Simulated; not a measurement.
# Bi4Sm2Pd2, PBE: a self-consistent calculation at fixed positions

Program: an electronic-structure code (development build), plane waves with its own PAW datasets. The cell is a known structure type with other elements put in, then strained and with its atoms displaced. It was generated, and needn't be a real material.

## Input

Lengths are in Å, energies in eV and positions fractional. Keys for the starting density, mixing and convergence are left out.

```yaml
crystal:
  lattice:
    - [4.716886, 0.134104, -0.028233]
    - [0.134104, 4.724956, -0.033519]
    - [-0.059836, -0.071039, 9.440732]
  atoms:
    - { symbol: Bi, position: [0.20975, 0.267246, 0.846193] }
    - { symbol: Bi, position: [0.723424, 0.743336, 0.174738] }
    - { symbol: Sm, position: [0.806172, 0.690528, 0.790463] }
    - { symbol: Sm, position: [0.266817, 0.235797, 0.240686] }
    - { symbol: Bi, position: [0.707706, 0.215053, 0.536801] }
    - { symbol: Bi, position: [0.273323, 0.739316, 0.534932] }
    - { symbol: Pd, position: [0.743348, 0.304645, 0.98641] }
    - { symbol: Pd, position: [0.291446, 0.742197, 0.027669] }
kpoints:
  mp_grid: { grid: [4, 4, 2], shift: [0.0, 0.5, 0.5] }
magnetization:
  spin_polarized: false
scf:
  occupations: { method: fermi_dirac }
  lower_state_search: "off"
hamiltonian:
  pseudopotentials: { kind: paw }
  xc: pbe
basis:
  ecutwfc: 420
```

## Result

- Free energy: -80015.3263 eV per cell, -10001.9158 eV per atom (its zero depends on the PAW datasets)
- Energy extrapolated to zero smearing: -80014.5103 eV per cell
- Valence electrons: 128
- k-points at the start of the run: 16
- Spin: not polarised

Electrons near each atom are the smooth valence density's integral over a sphere (radii in Å: Bi 1.40, Sm 1.40, Pd 1.40). The spheres may overlap, only waves up to 11 Å⁻¹ are summed, and the values aren't ionic charges.

| Atom | Electrons |
|---|---|
| Bi 1 | 13.04 |
| Bi 2 | 13.03 |
| Sm 3 | 13.86 |
| Sm 4 | 13.66 |
| Bi 5 | 12.85 |
| Bi 6 | 12.85 |
| Pd 7 | 17.46 |
| Pd 8 | 17.43 |

Long-wave Fourier components of the smooth valence density, as its integral over the cell times exp(-iG·r), in electrons:

| h k l | d, Å | Re | Im |
|---|---|---|---|
| 0 0 1 | 9.440 | 25.7 | 3.34 |
| 0 0 2 | 4.720 | 16.1 | -6.51 |
| 0 1 0 | 4.719 | -9.14 | 0.45 |
| 1 0 0 | 4.711 | -5.23 | -0.20 |
| 0 1 -1 | 4.245 | -9.31 | 6.75 |
| 1 0 -1 | 4.235 | 9.02 | -6.57 |
| 0 1 1 | 4.197 | -8.47 | -4.27 |
| 1 0 1 | 4.196 | -5.81 | 10.2 |
| 1 1 0 | 3.433 | 4.55 | -6.24 |
| 0 1 -2 | 3.361 | -17.0 | 3.59 |
| 1 0 -2 | 3.354 | -11.9 | -7.39 |
| 1 0 2 | 3.315 | -5.40 | 7.73 |
| 0 1 2 | 3.314 | 15.1 | -3.50 |
| 1 1 -1 | 3.245 | -2.46 | -14.3 |

This state isn't known to be the ground state.
